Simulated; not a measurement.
# Lu2O6B2, r2SCAN: a self-consistent calculation at fixed positions

Program: an electronic-structure code (development build), plane waves with its own PAW datasets. The cell is strained, with displaced atoms. It was generated, and needn't be a real material.

## Input

Lengths are in Å, energies in eV and positions fractional. Keys for the starting density, mixing and convergence are left out.

```yaml
crystal:
  lattice:
    - [2.453689, 4.152854, 0.008846]
    - [-2.615105, 4.246048, 0.051225]
    - [-2.607891, 1.484541, 5.469344]
  atoms:
    - { symbol: Lu, position: [0.959527, 0.00654, 0.997149] }
    - { symbol: Lu, position: [0.519521, 0.019827, 0.494216] }
    - { symbol: O, position: [0.966582, 0.811208, 0.730345] }
    - { symbol: O, position: [0.225898, 0.241116, 0.747199] }
    - { symbol: O, position: [0.548538, 0.473853, 0.769617] }
    - { symbol: O, position: [0.022182, 0.193739, 0.268195] }
    - { symbol: O, position: [0.774587, 0.758033, 0.26177] }
    - { symbol: O, position: [0.475737, 0.49397, 0.250707] }
    - { symbol: B, position: [0.218442, 0.508595, 0.730824] }
    - { symbol: B, position: [0.761665, 0.505433, 0.222013] }
kpoints:
  mp_grid: { grid: [5, 5, 4], shift: [0.0, 0.5, 0.0] }
magnetization:
  spin_polarized: false
scf:
  occupations: { method: fermi_dirac }
  lower_state_search: "off"
hamiltonian:
  pseudopotentials: { kind: paw }
  xc: r2scan
basis:
  ecutwfc: 500
```

## Result

- Free energy: -33227.8627 eV per cell, -3322.7863 eV per atom (its zero depends on the PAW datasets)
- Energy extrapolated to zero smearing: -33227.8627 eV per cell
- Valence electrons: 92
- k-points at the start of the run: 51
- Spin: not polarised

Electrons near each atom are the smooth valence density's integral over a sphere (radii in Å: Lu 1.40, O 0.95, B 1.15). The spheres may overlap, only waves up to 11 Å⁻¹ are summed, and the values aren't ionic charges.

| Atom | Electrons |
|---|---|
| Lu 1 | 23.13 |
| Lu 2 | 22.97 |
| O 3 | 5.92 |
| O 4 | 6.00 |
| O 5 | 5.85 |
| O 6 | 5.92 |
| O 7 | 5.93 |
| O 8 | 5.92 |
| B 9 | 5.07 |
| B 10 | 5.07 |

Long-wave Fourier components of the smooth valence density, as the integral over the cell of the density times exp(-iG·r), in electrons:

| h k l | d, Å | Re | Im |
|---|---|---|---|
| 0 0 1 | 5.437 | -1.04 | -0.42 |
| 0 1 1 | 4.281 | 0.30 | 1.12 |
| 1 0 0 | 4.121 | 1.70 | 8.62 |
| 1 1 0 | 4.051 | 1.96 | 9.27 |
| 0 1 0 | 3.845 | 29.4 | -4.23 |
| 1 0 -1 | 3.792 | 26.8 | 1.41 |
| 1 1 1 | 3.753 | 29.1 | -0.48 |
| 0 1 2 | 3.027 | 43.5 | -0.64 |
| 1 0 1 | 2.938 | 39.0 | 3.49 |
| 1 1 -1 | 2.905 | 41.0 | -1.62 |
| 0 0 2 | 2.719 | 5.23 | 2.66 |
| 1 0 -2 | 2.600 | -0.99 | 6.75 |
| 0 1 -1 | 2.596 | -1.79 | 1.04 |
| 1 1 2 | 2.593 | 0.31 | 7.06 |

This state isn't known to be the ground state.
